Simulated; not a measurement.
# Co4As12, PBE: a self-consistent calculation at fixed positions

Program: an electronic-structure code (development build), plane waves with its own PAW datasets. The cell matches entry 2106188 of the Crystallography Open Database, at 1.030 times its volume per atom.

## Input

Lengths are in Å, energies in eV and positions fractional. Keys for the starting density, mixing and convergence are left out.

```yaml
crystal:
  lattice:
    - [-4.13801, 4.13801, 4.13801]
    - [4.13801, -4.13801, 4.13801]
    - [4.13801, 4.13801, -4.13801]
  atoms:
    - { symbol: Co, position: [0.5, 0.5, 0.5] }
    - { symbol: Co, position: [0.0, 0.0, 0.5] }
    - { symbol: Co, position: [0.5, 0.0, 0.0] }
    - { symbol: Co, position: [0.0, 0.5, 0.0] }
    - { symbol: As, position: [0.4934, 0.1503, 0.3431] }
    - { symbol: As, position: [0.8072, 0.1503, 0.6569] }
    - { symbol: As, position: [0.5066, 0.8497, 0.6569] }
    - { symbol: As, position: [0.1928, 0.8497, 0.3431] }
    - { symbol: As, position: [0.3431, 0.4934, 0.1503] }
    - { symbol: As, position: [0.6569, 0.8072, 0.1503] }
    - { symbol: As, position: [0.6569, 0.5066, 0.8497] }
    - { symbol: As, position: [0.3431, 0.1928, 0.8497] }
    - { symbol: As, position: [0.1503, 0.3431, 0.4934] }
    - { symbol: As, position: [0.1503, 0.6569, 0.8072] }
    - { symbol: As, position: [0.8497, 0.6569, 0.5066] }
    - { symbol: As, position: [0.8497, 0.3431, 0.1928] }
kpoints:
  mp_grid: { grid: [3, 3, 3], shift: [0.5, 0.5, 0.5] }
magnetization:
  spin_polarized: false
scf:
  occupations: { method: fermi_dirac }
  lower_state_search: "off"
hamiltonian:
  pseudopotentials: { kind: paw }
  xc: pbe
basis:
  ecutwfc: 420
```

## Result

- Free energy: -78783.0330 eV per cell, -4923.9396 eV per atom (its zero depends on the PAW datasets)
- Energy extrapolated to zero smearing: -78783.0234 eV per cell
- Valence electrons: 248
- k-points at the start of the run: 4
- Spin: not polarised

Electrons near each atom are the smooth valence density's integral over a sphere (radii in Å: Co 1.39, As 1.40). The spheres may overlap, only waves up to 11 Å⁻¹ are summed, and the values aren't ionic charges.

| Atom | Electrons |
|---|---|
| Co 1 | 17.20 |
| Co 2 | 17.20 |
| Co 3 | 17.20 |
| Co 4 | 17.20 |
| As 5 | 14.13 |
| As 6 | 14.13 |
| As 7 | 14.13 |
| As 8 | 14.13 |
| As 9 | 14.13 |
| As 10 | 14.13 |
| As 11 | 14.13 |
| As 12 | 14.13 |
| As 13 | 14.13 |
| As 14 | 14.13 |
| As 15 | 14.13 |
| As 16 | 14.13 |

Long-wave Fourier components of the smooth valence density, as its integral over the cell times exp(-iG·r), in electrons:

| h k l | d, Å | Re | Im |
|---|---|---|---|
| 0 0 1 | 5.852 | -15.3 | 0.00 |
| 0 1 0 | 5.852 | -15.3 | 0.00 |
| 0 1 -1 | 5.852 | -15.3 | 0.00 |
| 1 0 0 | 5.852 | -15.3 | 0.00 |
| 1 0 -1 | 5.852 | -15.3 | 0.00 |
| 1 -1 0 | 5.852 | -15.3 | 0.00 |
| 1 1 -1 | 4.138 | -43.6 | 0.00 |
| 1 -1 1 | 4.138 | -43.6 | 0.00 |
| 1 -1 -1 | 4.138 | -43.6 | 0.00 |
| 0 1 1 | 3.379 | -16.4 | 0.00 |
| 0 1 -2 | 3.379 | -16.4 | 0.00 |
| 0 2 -1 | 3.379 | -16.4 | 0.00 |
| 1 0 1 | 3.379 | -16.4 | 0.00 |
| 1 0 -2 | 3.379 | -16.4 | 0.00 |

This state isn't known to be the ground state.
